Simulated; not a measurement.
# Cs2Au4S4, PBE: a self-consistent calculation at fixed positions

Program: an electronic-structure code (development build), plane waves with its own PAW datasets. The cell is a known structure type with other elements put in, then strained and with its atoms displaced. It was generated, and needn't be a real material.

## Input

Lengths are in Å, energies in eV and positions fractional. Keys for the starting density, mixing and convergence are left out.

```yaml
crystal:
  lattice:
    - [-0.033351, 6.749686, -0.016054]
    - [6.633132, -0.033351, -0.043531]
    - [3.343448, 3.374231, -6.74972]
  atoms:
    - { symbol: Cs, position: [0.364127, 0.611218, 0.786303] }
    - { symbol: Cs, position: [0.567521, 0.372542, 0.243397] }
    - { symbol: Au, position: [0.021715, 0.517293, 0.495512] }
    - { symbol: Au, position: [0.498705, 0.028714, 0.975641] }
    - { symbol: Au, position: [0.030475, 0.024574, 0.464936] }
    - { symbol: Au, position: [0.015382, 0.045897, 0.984172] }
    - { symbol: S, position: [0.117173, 0.379724, 0.238098] }
    - { symbol: S, position: [0.372894, 0.182616, 0.734347] }
    - { symbol: S, position: [0.869717, 0.609083, 0.772729] }
    - { symbol: S, position: [0.632097, 0.960185, 0.200684] }
kpoints:
  mp_grid: { grid: [3, 3, 3], shift: [0.0, 0.5, 0.5] }
magnetization:
  spin_polarized: false
scf:
  occupations: { method: fermi_dirac }
  lower_state_search: "off"
hamiltonian:
  pseudopotentials: { kind: paw }
  xc: pbe
basis:
  ecutwfc: 420
```

## Result

- Free energy: -67549.2937 eV per cell, -6754.9294 eV per atom (its zero depends on the PAW datasets)
- Energy extrapolated to zero smearing: -67549.1673 eV per cell
- Valence electrons: 118
- k-points at the start of the run: 14
- Spin: not polarised

Electrons near each atom are the smooth valence density's integral over a sphere (radii in Å: Cs 1.40, Au 1.40, S 1.32). The spheres may overlap, only waves up to 11 Å⁻¹ are summed, and the values aren't ionic charges.

| Atom | Electrons |
|---|---|
| Cs 1 | 6.73 |
| Cs 2 | 6.74 |
| Au 3 | 17.71 |
| Au 4 | 17.89 |
| Au 5 | 17.81 |
| Au 6 | 17.86 |
| S 7 | 5.42 |
| S 8 | 5.41 |
| S 9 | 5.18 |
| S 10 | 5.40 |

Long-wave Fourier components of the smooth valence density, as its integral over the cell times exp(-iG·r), in electrons:

| h k l | d, Å | Re | Im |
|---|---|---|---|
| 0 0 1 | 6.719 | 4.17 | 0.12 |
| 1 0 1 | 6.043 | -26.6 | 0.65 |
| 1 0 0 | 6.020 | 22.8 | -9.03 |
| 0 1 1 | 5.979 | 22.4 | -7.32 |
| 0 1 0 | 5.917 | 22.0 | -12.4 |
| 1 -1 0 | 4.755 | 0.89 | 0.01 |
| 1 1 1 | 4.707 | 1.42 | -5.02 |
| 1 -1 -1 | 3.892 | -5.26 | 3.92 |
| 1 1 2 | 3.878 | 6.12 | -1.52 |
| 1 -1 1 | 3.870 | 4.84 | 0.23 |
| 1 1 0 | 3.833 | -6.27 | 0.76 |
| 1 0 2 | 3.741 | 35.0 | 2.05 |
| 0 1 2 | 3.735 | 31.0 | 4.48 |
| 1 0 -1 | 3.724 | -31.8 | 6.85 |

This state isn't known to be the ground state.
